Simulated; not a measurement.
# CaNiS2, r2SCAN +U: a self-consistent calculation at fixed positions

Program: an electronic-structure code (development build), plane waves with its own PAW datasets. The cell is a known structure type with other elements put in, at an estimated volume. It was generated, and needn't be a real material.

## Input

Lengths are in Å, energies in eV and positions fractional. Keys for the starting density, mixing and convergence are left out.

```yaml
crystal:
  lattice:
    - [4.48452665, 0.0, 0.0]
    - [0.0, 4.48452665, 0.0]
    - [0.0, 0.0, 3.86620206]
  atoms:
    - { symbol: Ca, position: [0.5, 0.5, 0.5] }
    - { symbol: Ni, position: [0.0, 0.0, 0.0] }
    - { symbol: S, position: [0.5, 0.0, 0.0] }
    - { symbol: S, position: [0.0, 0.5, 0.0] }
kpoints:
  mp_grid: { grid: [4, 4, 5], shift: [0.0, 0.0, 0.0] }
magnetization:
  spin_polarized: false
scf:
  occupations: { method: fermi_dirac }
  lower_state_search: "off"
hamiltonian:
  pseudopotentials: { kind: paw }
  xc: r2scan
  hubbard:
    projectors: all-electron-ortho-atomic
    sites: [{ species: Ni, l: d, u_eff: 4.13 }]
basis:
  ecutwfc: 500
```

## Result

- Free energy: -9481.6616 eV per cell, -2370.4154 eV per atom (its zero depends on the PAW datasets)
- Energy extrapolated to zero smearing: -9481.6460 eV per cell
- Valence electrons: 40
- k-points at the start of the run: 18
- Spin: not polarised

Electrons near each atom are the smooth valence density's integral over a sphere (radii in Å: Ca 1.40, Ni 1.38, S 1.32). The spheres may overlap, only waves up to 11 Å⁻¹ are summed, and the values aren't ionic charges.

| Atom | Electrons |
|---|---|
| Ca 1 | 8.40 |
| Ni 2 | 17.79 |
| S 3 | 5.48 |
| S 4 | 5.48 |

Eigenvalues of the Hubbard occupation matrices (for one spin):

- Ni 2 3d: 0.50 0.96 0.98 0.98 0.99

Long-wave Fourier components of the smooth valence density, as its integral over the cell times exp(-iG·r), in electrons:

| h k l | d, Å | Re | Im |
|---|---|---|---|
| 0 1 0 | 4.484 | 8.34 | 0.00 |
| 1 0 0 | 4.484 | 8.34 | 0.00 |
| 0 0 1 | 3.866 | 15.7 | 0.00 |
| 1 1 0 | 3.171 | 13.9 | 0.00 |
| 1 -1 0 | 3.171 | 13.9 | 0.00 |
| 0 1 1 | 2.928 | 18.9 | 0.00 |
| 0 1 -1 | 2.928 | 18.9 | 0.00 |
| 1 0 1 | 2.928 | 18.9 | 0.00 |
| 1 0 -1 | 2.928 | 18.9 | 0.00 |
| 1 1 1 | 2.452 | 4.22 | 0.00 |
| 1 1 -1 | 2.452 | 4.22 | 0.00 |
| 1 -1 1 | 2.452 | 4.22 | 0.00 |
| 1 -1 -1 | 2.452 | 4.22 | 0.00 |
| 0 2 0 | 2.242 | 18.4 | 0.00 |

This state isn't known to be the ground state.
